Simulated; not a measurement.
# LuS2Na, a composed functional: a self-consistent calculation at fixed positions

Program: an electronic-structure code (development build), plane waves with its own PAW datasets. The cell is strained, with displaced atoms. It was generated, and needn't be a real material.

## Input

Lengths are in Å, energies in eV and positions fractional. Keys for the starting density, mixing and convergence are left out.

```yaml
crystal:
  lattice:
    - [1.925059, 3.368465, -0.004659]
    - [-1.960177, 3.38874, 0.01066]
    - [-0.01418, -2.246543, 6.627221]
  atoms:
    - { symbol: Lu, position: [0.061462, 0.01321, 0.029808] }
    - { symbol: S, position: [0.320477, 0.160686, 0.787794] }
    - { symbol: S, position: [0.736286, 0.688503, 0.217467] }
    - { symbol: Na, position: [0.455828, 0.505114, 0.505779] }
kpoints:
  mp_grid: { grid: [5, 5, 3], shift: [0.0, 0.0, 0.0] }
magnetization:
  spin_polarized: false
scf:
  occupations: { method: fermi_dirac }
  lower_state_search: "off"
hamiltonian:
  pseudopotentials: { kind: paw }
  xc: { exchange: r2scan, correlation: pbe }
basis:
  ecutwfc: 500
```

## Result

- Free energy: -18049.9464 eV per cell, -4512.4866 eV per atom (its zero depends on the PAW datasets)
- Energy extrapolated to zero smearing: -18049.9464 eV per cell
- Valence electrons: 46
- k-points at the start of the run: 38
- Spin: not polarised

Electrons near each atom are the smooth valence density's integral over a sphere (radii in Å: Lu 1.40, S 1.32, Na 1.40). The spheres may overlap, only waves up to 11 Å⁻¹ are summed, and the values aren't ionic charges.

| Atom | Electrons |
|---|---|
| Lu 1 | 23.02 |
| S 2 | 5.46 |
| S 3 | 5.62 |
| Na 4 | 8.25 |

Long-wave Fourier components of the smooth valence density, as its integral over the cell times exp(-iG·r), in electrons:

| h k l | d, Å | Re | Im |
|---|---|---|---|
| 0 0 1 | 6.629 | 16.3 | -3.87 |
| 0 1 0 | 3.340 | 11.7 | -1.02 |
| 1 1 -1 | 3.330 | 10.5 | -7.10 |
| 0 0 2 | 3.314 | 18.0 | -6.97 |
| 1 0 0 | 3.303 | 8.45 | -8.40 |
| 1 1 0 | 3.200 | 16.8 | -8.20 |
| 0 1 -1 | 3.195 | 19.5 | -0.87 |
| 1 0 -1 | 3.183 | 17.9 | -0.44 |
| 0 1 1 | 2.807 | 26.6 | -2.75 |
| 1 1 -2 | 2.792 | 26.8 | 1.97 |
| 1 0 1 | 2.772 | 24.0 | -8.12 |
| 1 1 1 | 2.577 | 4.77 | -11.3 |
| 1 0 -2 | 2.571 | 8.99 | -2.25 |
| 0 1 -2 | 2.567 | 6.97 | 3.21 |

This state isn't known to be the ground state.
